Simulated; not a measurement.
# Ru2YSi2, r2SCAN with spin-orbit coupling: a self-consistent calculation at fixed positions

Program: an electronic-structure code (development build), plane waves with its own PAW datasets. The cell is a crystal's, with a point defect. It was generated, and needn't be a real material.

## Input

Lengths are in Å, energies in eV and positions fractional. Keys for the starting density, mixing and convergence are left out.

```yaml
crystal:
  lattice:
    - [-0.01652, 4.17945, 0.040155]
    - [4.067154, -0.01652, 0.006572]
    - [2.017776, 2.035389, -4.850473]
  atoms:
    - { symbol: Ru, position: [0.017493, 0.990626, 0.004968] }
    - { symbol: Ru, position: [0.726853, 0.24861, 0.492352] }
    - { symbol: "Y", position: [0.241307, 0.738253, 0.499841] }
    - { symbol: Si, position: [0.373976, 0.375056, 0.239099] }
    - { symbol: Si, position: [0.632834, 0.635489, 0.73504] }
kpoints:
  mp_grid: { grid: [5, 5, 4], shift: [0.0, 0.5, 0.0] }
magnetization:
  noncollinear: true
  spin_orbit: true
scf:
  occupations: { method: fermi_dirac, width: 0.0564 }
hamiltonian:
  pseudopotentials: { kind: paw_fr }
  xc: r2scan
basis:
  ecutwfc: 500
```

## Result

- Free energy: -16897.1187 eV per cell, -3379.4237 eV per atom (its zero depends on the PAW datasets)
- Energy extrapolated to zero smearing: -16897.0945 eV per cell
- Valence electrons: 51
- k-points at the start of the run: 51
- Spin: spinor wavefunctions, with every site's spin moment under 0.01 μB

Electrons near each atom are the smooth valence density's integral over a sphere (radii in Å: Ru 1.40, Y 1.40, Si 1.40). The spheres may overlap, only waves up to 11 Å⁻¹ are summed, and the values aren't ionic charges.

| Atom | Electrons |
|---|---|
| Ru 1 | 14.69 |
| Ru 2 | 15.50 |
| Y 3 | 9.65 |
| Si 4 | 3.85 |
| Si 5 | 3.95 |

Long-wave Fourier components of the smooth valence density, as its integral over the cell times exp(-iG·r), in electrons:

| h k l | d, Å | Re | Im |
|---|---|---|---|
| 0 0 1 | 4.873 | -8.18 | -1.06 |
| 1 0 0 | 3.868 | 7.69 | 3.50 |
| 1 0 1 | 3.814 | 10.7 | -6.45 |
| 0 1 0 | 3.758 | 8.65 | -4.07 |
| 0 1 1 | 3.749 | 8.76 | 5.01 |
| 1 -1 0 | 2.926 | -3.23 | -2.79 |
| 1 1 1 | 2.903 | -2.97 | -3.31 |
| 1 0 -1 | 2.589 | 9.87 | -4.62 |
| 0 1 -1 | 2.542 | 9.60 | 4.47 |
| 1 0 2 | 2.541 | 7.13 | 2.30 |
| 0 1 2 | 2.534 | 9.45 | -3.73 |
| 1 -1 -1 | 2.521 | 20.0 | -0.47 |
| 1 1 0 | 2.511 | 19.9 | 1.37 |
| 1 -1 1 | 2.497 | 19.6 | -0.20 |

A later search on this cell and these settings reached a lower state, so the state above isn't the ground state.
